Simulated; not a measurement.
# Cs2FeF6Sr, LDA: a self-consistent calculation at fixed positions

Program: an electronic-structure code (development build), plane waves with its own PAW datasets. The cell is a known structure type with other elements put in, then strained and with its atoms displaced. It was generated, and needn't be a real material.

## Input

Lengths are in Å, energies in eV and positions fractional. Keys for the starting density, mixing and convergence are left out.

```yaml
crystal:
  lattice:
    - [0.007256, 4.443782, 4.4308]
    - [4.423463, 0.01645, 4.421606]
    - [4.445868, 4.456992, -0.005954]
  atoms:
    - { symbol: Cs, position: [0.257634, 0.248076, 0.243884] }
    - { symbol: Cs, position: [0.75457, 0.751466, 0.745975] }
    - { symbol: Fe, position: [0.003335, 0.994267, 0.994787] }
    - { symbol: F, position: [0.774923, 0.223327, 0.22888] }
    - { symbol: F, position: [0.226824, 0.765569, 0.226803] }
    - { symbol: F, position: [0.224959, 0.782129, 0.771675] }
    - { symbol: F, position: [0.774175, 0.225225, 0.774037] }
    - { symbol: F, position: [0.211653, 0.221148, 0.781756] }
    - { symbol: F, position: [0.774576, 0.777345, 0.225682] }
    - { symbol: Sr, position: [0.50595, 0.496558, 0.499316] }
kpoints:
  mp_grid: { grid: [4, 4, 4], shift: [0.0, 0.0, 0.0] }
magnetization:
  spin_polarized: false
scf:
  occupations: { method: fermi_dirac }
  lower_state_search: "off"
hamiltonian:
  pseudopotentials: { kind: paw }
  xc: lda
basis:
  ecutwfc: 420
```

## Result

- Free energy: -23647.0504 eV per cell, -2364.7050 eV per atom (its zero depends on the PAW datasets)
- Energy extrapolated to zero smearing: -23647.0149 eV per cell
- Valence electrons: 86
- k-points at the start of the run: 36
- Spin: not polarised

Electrons near each atom are the smooth valence density's integral over a sphere (radii in Å: Cs 1.40, Fe 1.40, F 0.96, Sr 1.40). The spheres may overlap, only waves up to 11 Å⁻¹ are summed, and the values aren't ionic charges.

| Atom | Electrons |
|---|---|
| Cs 1 | 6.68 |
| Cs 2 | 6.68 |
| Fe 3 | 16.14 |
| F 4 | 6.67 |
| F 5 | 6.67 |
| F 6 | 6.69 |
| F 7 | 6.68 |
| F 8 | 6.68 |
| F 9 | 6.68 |
| Sr 10 | 8.08 |

Long-wave Fourier components of the smooth valence density, as its integral over the cell times exp(-iG·r), in electrons:

| h k l | d, Å | Re | Im |
|---|---|---|---|
| 0 0 1 | 5.136 | 12.8 | 0.34 |
| 1 1 1 | 5.127 | 13.5 | 0.81 |
| 1 0 0 | 5.116 | 13.2 | 0.09 |
| 0 1 0 | 5.102 | 13.2 | 0.36 |
| 1 0 1 | 4.442 | 22.7 | 0.31 |
| 0 1 1 | 4.431 | 22.8 | 1.07 |
| 1 1 0 | 4.429 | 23.1 | 0.03 |
| 1 1 2 | 3.148 | 12.8 | 1.10 |
| 1 0 -1 | 3.138 | 13.0 | -2.02 |
| 2 1 1 | 3.138 | 13.2 | -1.34 |
| 0 1 -1 | 3.135 | 12.9 | -0.89 |
| 1 2 1 | 3.127 | 13.1 | 1.66 |
| 1 -1 0 | 3.127 | 12.7 | -0.62 |
| 1 0 2 | 2.683 | 4.87 | 0.62 |

This state isn't known to be the ground state.
